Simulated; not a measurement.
# Cl2MoGe4, a composed functional: a self-consistent calculation at fixed positions

Program: an electronic-structure code (development build), plane waves with its own PAW datasets. The cell is a slab in vacuum. It was generated, and needn't be a real material.

## Input

Lengths are in Å, energies in eV and positions fractional. Keys for the starting density, mixing and convergence are left out.

```yaml
crystal:
  lattice:
    - [10.477276, 0.0, 0.0]
    - [-0.763387, 3.969369, 0.0]
    - [0.0, 0.0, 19.85024986]
  atoms:
    - { symbol: Cl, position: [0.457317, 0.230546, 0.48170464] }
    - { symbol: Cl, position: [0.755763, 0.866719, 0.49630817] }
    - { symbol: Mo, position: [0.224955, 0.627527, 0.5717938] }
    - { symbol: Ge, position: [0.940826, 0.479848, 0.5509344] }
    - { symbol: Ge, position: [0.260822, 0.612935, 0.4282062] }
    - { symbol: Ge, position: [0.0329, 0.02725, 0.51645411] }
    - { symbol: Ge, position: [0.177334, 0.100458, 0.46069362] }
kpoints:
  mp_grid: { grid: [2, 5, 1], shift: [0.5, 0.0, 0.0] }
magnetization:
  spin_polarized: false
scf:
  occupations: { method: cold, width: 0.1731 }
  lower_state_search: "off"
hamiltonian:
  pseudopotentials: { kind: paw }
  xc: { exchange: b88, correlation: vwn5 }
efield:
  axis: 3
  dipole_correction: true
  amplitude: -0.243
basis:
  ecutwfc: 420
```

## Result

- Free energy: -24577.7190 eV per cell, -3511.1027 eV per atom (its zero depends on the PAW datasets)
- Energy extrapolated to zero smearing: -24577.7159 eV per cell
- Valence electrons: 84
- k-points at the start of the run: 5
- Spin: not polarised

Electrons near each atom are the smooth valence density's integral over a sphere (radii in Å: Cl 1.28, Mo 1.40, Ge 1.40). The spheres may overlap, only waves up to 11 Å⁻¹ are summed, and the values aren't ionic charges.

| Atom | Electrons |
|---|---|
| Cl 1 | 6.08 |
| Cl 2 | 6.11 |
| Mo 3 | 12.25 |
| Ge 4 | 12.83 |
| Ge 5 | 12.94 |
| Ge 6 | 13.84 |
| Ge 7 | 13.95 |

Long-wave Fourier components of the smooth valence density, as its integral over the cell times exp(-iG·r), in electrons:

| h k l | d, Å | Re | Im |
|---|---|---|---|
| 0 0 1 | 19.850 | -78.9 | 1.43 |
| 1 0 0 | 10.289 | 26.5 | -31.2 |
| 0 0 2 | 9.925 | 65.2 | -2.40 |
| 1 0 1 | 9.135 | -29.6 | 34.0 |
| 1 0 -1 | 9.135 | -20.9 | 22.2 |
| 1 0 2 | 7.143 | 30.2 | -30.6 |
| 1 0 -2 | 7.143 | 13.6 | -9.16 |
| 0 0 3 | 6.617 | -46.2 | 2.73 |
| 1 0 3 | 5.565 | -28.3 | 22.8 |
| 1 0 -3 | 5.565 | -5.86 | -5.01 |
| 2 0 0 | 5.144 | -10.8 | -5.16 |
| 2 0 1 | 4.980 | 7.03 | 11.0 |
| 2 0 -1 | 4.980 | 10.4 | -0.95 |
| 0 0 4 | 4.963 | 26.2 | -2.53 |

This state isn't known to be the ground state.
